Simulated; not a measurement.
# Cd2Be2Na2, r2SCAN: a self-consistent calculation at fixed positions

Program: an electronic-structure code (development build), plane waves with its own PAW datasets. The cell is a known structure type with other elements put in, at an estimated volume. It was generated, and needn't be a real material.

## Input

Lengths are in Å, energies in eV and positions fractional. Keys for the starting density, mixing and convergence are left out.

```yaml
crystal:
  lattice:
    - [4.069001, 0.0, 0.0]
    - [-2.0345, 3.523859, 0.0]
    - [0.0, 0.0, 9.151324]
  atoms:
    - { symbol: Cd, position: [0.3333, 0.6667, 0.25] }
    - { symbol: Cd, position: [0.6666, 0.3333, 0.75] }
    - { symbol: Be, position: [0.3333, 0.6667, 0.75] }
    - { symbol: Be, position: [0.6666, 0.3333, 0.25] }
    - { symbol: Na, position: [0.0, 0.0, 0.0] }
    - { symbol: Na, position: [0.0, 0.0, 0.5] }
kpoints:
  mp_grid: { grid: [5, 5, 2], shift: [0.0, 0.0, 0.0] }
magnetization:
  spin_polarized: false
scf:
  occupations: { method: fermi_dirac, width: 0.0405 }
  lower_state_search: "off"
hamiltonian:
  pseudopotentials: { kind: paw }
  xc: r2scan
basis:
  ecutwfc: 500
```

## Result

- Free energy: -19697.4003 eV per cell, -3282.9000 eV per atom (its zero depends on the PAW datasets)
- Energy extrapolated to zero smearing: -19697.3923 eV per cell
- Valence electrons: 62
- k-points at the start of the run: 18
- Spin: not polarised

Electrons near each atom are the smooth valence density's integral over a sphere (radii in Å: Cd 1.40, Be 1.31, Na 1.40). The spheres may overlap, only waves up to 11 Å⁻¹ are summed, and the values aren't ionic charges.

| Atom | Electrons |
|---|---|
| Cd 1 | 18.92 |
| Cd 2 | 18.92 |
| Be 3 | 1.73 |
| Be 4 | 1.73 |
| Na 5 | 8.25 |
| Na 6 | 8.25 |

Long-wave Fourier components of the smooth valence density, as its integral over the cell times exp(-iG·r), in electrons:

| h k l | d, Å | Re | Im |
|---|---|---|---|
| 0 0 2 | 4.576 | -20.4 | 0.00 |
| 0 1 0 | 3.524 | -1.39 | 0.00 |
| 1 0 0 | 3.524 | -1.40 | 0.00 |
| 1 -1 0 | 3.524 | -1.40 | 0.00 |
| 0 1 1 | 3.288 | 23.5 | 0.00 |
| 0 1 -1 | 3.288 | -23.5 | 0.00 |
| 1 0 1 | 3.288 | -23.5 | -0.01 |
| 1 0 -1 | 3.288 | 23.5 | 0.01 |
| 1 -1 1 | 3.288 | 23.5 | 0.01 |
| 1 -1 -1 | 3.288 | -23.5 | -0.01 |
| 0 1 2 | 2.792 | 26.0 | 0.00 |
| 0 1 -2 | 2.792 | 26.0 | 0.00 |
| 1 0 2 | 2.792 | 26.0 | 0.00 |
| 1 0 -2 | 2.792 | 26.0 | 0.00 |

This state isn't known to be the ground state.
